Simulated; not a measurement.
# SnBa2O4, PBE: a self-consistent calculation at fixed positions

Program: an electronic-structure code (development build), plane waves with its own PAW datasets. The cell is strained, with displaced atoms. It was generated, and needn't be a real material. It carries a charge of -1 e.

## Input

Lengths are in Å, energies in eV and positions fractional. Keys for the starting density, mixing and convergence are left out.

```yaml
crystal:
  lattice:
    - [0.007403, 4.200826, 0.037582]
    - [4.285614, 0.007403, -0.001542]
    - [2.148986, 2.043737, -6.648711]
  atoms:
    - { symbol: Sn, position: [0.988013, 0.987981, 0.015847] }
    - { symbol: Ba, position: [0.334969, 0.3897, 0.28556] }
    - { symbol: Ba, position: [0.602777, 0.617769, 0.689854] }
    - { symbol: O, position: [0.017569, 0.465052, 0.986822] }
    - { symbol: O, position: [0.487491, 0.033479, 0.013403] }
    - { symbol: O, position: [0.209767, 0.151323, 0.695966] }
    - { symbol: O, position: [0.812977, 0.762394, 0.343751] }
kpoints:
  mp_grid: { grid: [5, 5, 3], shift: [0.5, 0.5, 0.5] }
magnetization:
  spin_polarized: false
scf:
  occupations: { method: fermi_dirac }
  lower_state_search: "off"
hamiltonian:
  pseudopotentials: { kind: paw }
  xc: pbe
total_charge: -1
basis:
  ecutwfc: 420
```

## Result

- Free energy: -20186.5721 eV per cell, -2883.7960 eV per atom (its zero depends on the PAW datasets)
- Energy extrapolated to zero smearing: -20186.5423 eV per cell
- Valence electrons: 59
- k-points at the start of the run: 38
- Spin: not polarised

Electrons near each atom are the smooth valence density's integral over a sphere (radii in Å: Sn 1.40, Ba 1.40, O 0.95). The spheres may overlap, only waves up to 11 Å⁻¹ are summed, and the values aren't ionic charges.

| Atom | Electrons |
|---|---|
| Sn 1 | 12.74 |
| Ba 2 | 7.48 |
| Ba 3 | 7.55 |
| O 4 | 5.72 |
| O 5 | 5.72 |
| O 6 | 5.64 |
| O 7 | 5.68 |

Long-wave Fourier components of the smooth valence density, as the integral over the cell of the density times exp(-iG·r), in electrons:

| h k l | d, Å | Re | Im |
|---|---|---|---|
| 0 0 1 | 6.666 | 13.9 | -0.86 |
| 0 1 1 | 4.081 | 12.9 | -2.48 |
| 0 1 0 | 4.079 | 5.33 | -0.29 |
| 1 0 0 | 4.027 | 6.29 | -1.84 |
| 1 0 1 | 3.986 | 12.0 | -3.28 |
| 0 0 2 | 3.333 | 5.75 | -1.45 |
| 0 1 2 | 3.086 | 6.44 | -3.78 |
| 0 1 -1 | 3.084 | 5.75 | -3.91 |
| 1 0 -1 | 3.080 | 5.48 | 0.12 |
| 1 0 2 | 3.026 | 6.19 | 4.73 |
| 1 1 1 | 3.005 | 13.9 | 2.82 |
| 1 -1 0 | 2.994 | 14.7 | -1.46 |
| 1 1 0 | 2.752 | -7.69 | -0.07 |
| 1 -1 -1 | 2.745 | -6.78 | 1.40 |

This state isn't known to be the ground state.
